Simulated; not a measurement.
# O10V4Na2, a composed functional +U: a self-consistent calculation at fixed positions

Program: an electronic-structure code (development build), plane waves with its own PAW datasets. The cell is strained, with displaced atoms. It was generated, and needn't be a real material.

## Input

Lengths are in Å, energies in eV and positions fractional. Keys for the starting density, mixing and convergence are left out.

```yaml
crystal:
  lattice:
    - [10.99270249, 0.04743206, -0.16691614]
    - [0.01515304, 3.75496205, -0.02998125]
    - [-0.07018216, -0.0394594, 4.85564147]
  atoms:
    - { symbol: O, position: [0.42305088, 0.7749425, 0.51207344] }
    - { symbol: O, position: [0.06753769, 0.74723014, 0.5147306] }
    - { symbol: O, position: [0.92520718, 0.24523566, 0.50489872] }
    - { symbol: O, position: [0.57759872, 0.2490435, 0.50579761] }
    - { symbol: O, position: [0.24610187, 0.2453399, 0.51567691] }
    - { symbol: O, position: [0.74870963, 0.76353638, 0.48460899] }
    - { symbol: V, position: [0.40064199, 0.24434689, 0.38281179], spin: 2.0 }
    - { symbol: V, position: [0.09158025, 0.241168, 0.39750725], spin: 2.0 }
    - { symbol: V, position: [0.90025182, 0.75505017, 0.62626735], spin: 2.0 }
    - { symbol: V, position: [0.59765568, 0.76339297, 0.59229112], spin: 2.0 }
    - { symbol: Na, position: [0.24995247, 0.73684618, 0.84663304] }
    - { symbol: Na, position: [0.75360478, 0.25444186, 0.14271422] }
    - { symbol: O, position: [0.38795151, 0.245985, 0.04848554] }
    - { symbol: O, position: [0.11392673, 0.2510879, 0.04565445] }
    - { symbol: O, position: [0.88721706, 0.74827174, 0.930877] }
    - { symbol: O, position: [0.60686608, 0.75306332, 0.94700628] }
kpoints:
  mp_grid: { grid: [2, 5, 4], shift: [0.5, 0.0, 0.5] }
magnetization:
  spin_polarized: true
scf:
  occupations: { method: fermi_dirac }
hamiltonian:
  pseudopotentials: { kind: paw }
  xc:
    exchange: { pbe: { weight: 1.0, kappa: 0.653, mu: 0.1233 } }
    correlation: pbesol
  hubbard:
    projectors: all-electron-ortho-atomic
    sites: [{ species: V, l: d, u_eff: 1.9 }]
basis:
  ecutwfc: 420
```

## Result

- Free energy: -20097.6373 eV per cell, -1256.1023 eV per atom (its zero depends on the PAW datasets)
- Energy extrapolated to zero smearing: -20097.6182 eV per cell
- Valence electrons: 130
- k-points at the start of the run: 20
- Spin: collinear
- Total spin moment of the cell: about 2.0 μB

Electrons near each atom are the smooth valence density's integral over a sphere (radii in Å: O 0.95, V 1.40, Na 1.40). The spheres may overlap, only waves up to 11 Å⁻¹ are summed, and the values aren't ionic charges. The spin moments are the program's own, from other spheres that don't overlap.

| Atom | Electrons | Spin moment, μB |
|---|---|---|
| O 1 | 5.72 | -0.01 |
| O 2 | 5.72 | -0.01 |
| O 3 | 5.73 | -0.01 |
| O 4 | 5.72 | -0.01 |
| O 5 | 5.74 | -0.10 |
| O 6 | 5.79 | -0.09 |
| V 7 | 13.83 | 0.48 |
| V 8 | 13.65 | 0.40 |
| V 9 | 14.73 | 0.36 |
| V 10 | 13.85 | 0.39 |
| Na 11 | 8.28 | 0.00 |
| Na 12 | 8.25 | 0.00 |
| O 13 | 5.67 | -0.06 |
| O 14 | 5.57 | -0.06 |
| O 15 | 5.90 | -0.03 |
| O 16 | 5.57 | -0.06 |

Long-wave Fourier components of the smooth valence density, as the integral over the cell of the density times exp(-iG·r), in electrons:

| h k l | d, Å | Re | Im |
|---|---|---|---|
| 1 0 0 | 10.989 | 0.54 | 0.47 |
| 2 0 0 | 5.494 | 5.03 | 0.77 |
| 0 0 1 | 4.854 | -34.9 | 2.40 |
| 1 0 -1 | 4.489 | 5.88 | -2.60 |
| 1 0 1 | 4.392 | -5.85 | 1.55 |
| 0 1 0 | 3.755 | 2.75 | -0.10 |
| 2 0 -1 | 3.692 | -16.3 | 1.14 |
| 3 0 0 | 3.663 | 0.73 | 0.22 |
| 2 0 1 | 3.585 | -17.5 | 1.54 |
| 1 1 0 | 3.562 | -21.4 | 0.02 |
| 1 -1 0 | 3.544 | 19.0 | 1.05 |
| 2 1 0 | 3.111 | 1.18 | 0.25 |
| 2 -1 0 | 3.088 | 1.44 | 0.14 |
| 0 1 -1 | 2.993 | 34.1 | -0.33 |

This state isn't known to be the ground state.
